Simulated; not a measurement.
# H2BaGa2, a composed functional: a self-consistent calculation at fixed positions

Program: an electronic-structure code (development build), plane waves with its own PAW datasets. The cell is strained, with displaced atoms. It was generated, and needn't be a real material.

## Input

Lengths are in Å, energies in eV and positions fractional. Keys for the starting density, mixing and convergence are left out.

```yaml
crystal:
  lattice:
    - [2.273706, 3.884158, 0.079877]
    - [-2.287441, 3.892088, 0.034331]
    - [0.049272, 0.071333, 4.766033]
  atoms:
    - { symbol: H, position: [0.354821, 0.337611, 0.140362] }
    - { symbol: H, position: [0.669815, 0.655713, 0.867252] }
    - { symbol: Ba, position: [0.004667, 0.991494, 0.993042] }
    - { symbol: Ga, position: [0.350615, 0.323562, 0.484432] }
    - { symbol: Ga, position: [0.640761, 0.68302, 0.543545] }
kpoints:
  mp_grid: { grid: [5, 5, 4], shift: [0.0, 0.0, 0.5] }
magnetization:
  spin_polarized: false
scf:
  occupations: { method: fermi_dirac }
  lower_state_search: "off"
hamiltonian:
  pseudopotentials: { kind: paw }
  xc: { exchange: { b88: 0.14, rpbe: 0.86 }, correlation: pbe }
basis:
  ecutwfc: 420
```

## Result

- Free energy: -13573.2413 eV per cell, -2714.6483 eV per atom (its zero depends on the PAW datasets)
- Energy extrapolated to zero smearing: -13573.2354 eV per cell
- Valence electrons: 38
- k-points at the start of the run: 50
- Spin: not polarised

Electrons near each atom are the smooth valence density's integral over a sphere (radii in Å: H 0.66, Ba 1.40, Ga 1.40). The spheres may overlap, only waves up to 11 Å⁻¹ are summed, and the values aren't ionic charges.

| Atom | Electrons |
|---|---|
| H 1 | 0.69 |
| H 2 | 0.72 |
| Ba 3 | 7.39 |
| Ga 4 | 12.19 |
| Ga 5 | 12.27 |

Long-wave Fourier components of the smooth valence density, as its integral over the cell times exp(-iG·r), in electrons:

| h k l | d, Å | Re | Im |
|---|---|---|---|
| 0 0 1 | 4.764 | -14.3 | 2.16 |
| 0 1 0 | 3.940 | -4.65 | 0.44 |
| 1 0 0 | 3.927 | -8.48 | -0.42 |
| 1 1 0 | 3.887 | -4.97 | 0.10 |
| 1 0 1 | 3.080 | 10.5 | -0.32 |
| 1 1 1 | 3.056 | 15.3 | -0.72 |
| 0 1 -1 | 3.040 | 14.6 | 0.77 |
| 0 1 1 | 3.032 | 6.61 | -0.16 |
| 1 0 -1 | 2.983 | 17.2 | 1.30 |
| 1 1 -1 | 2.969 | 7.01 | 0.46 |
| 0 0 2 | 2.382 | 16.3 | -2.41 |
| 1 -1 0 | 2.280 | 17.6 | 0.46 |
| 1 2 0 | 2.257 | 17.8 | -0.13 |
| 2 1 0 | 2.249 | 17.5 | 0.34 |

This state isn't known to be the ground state.
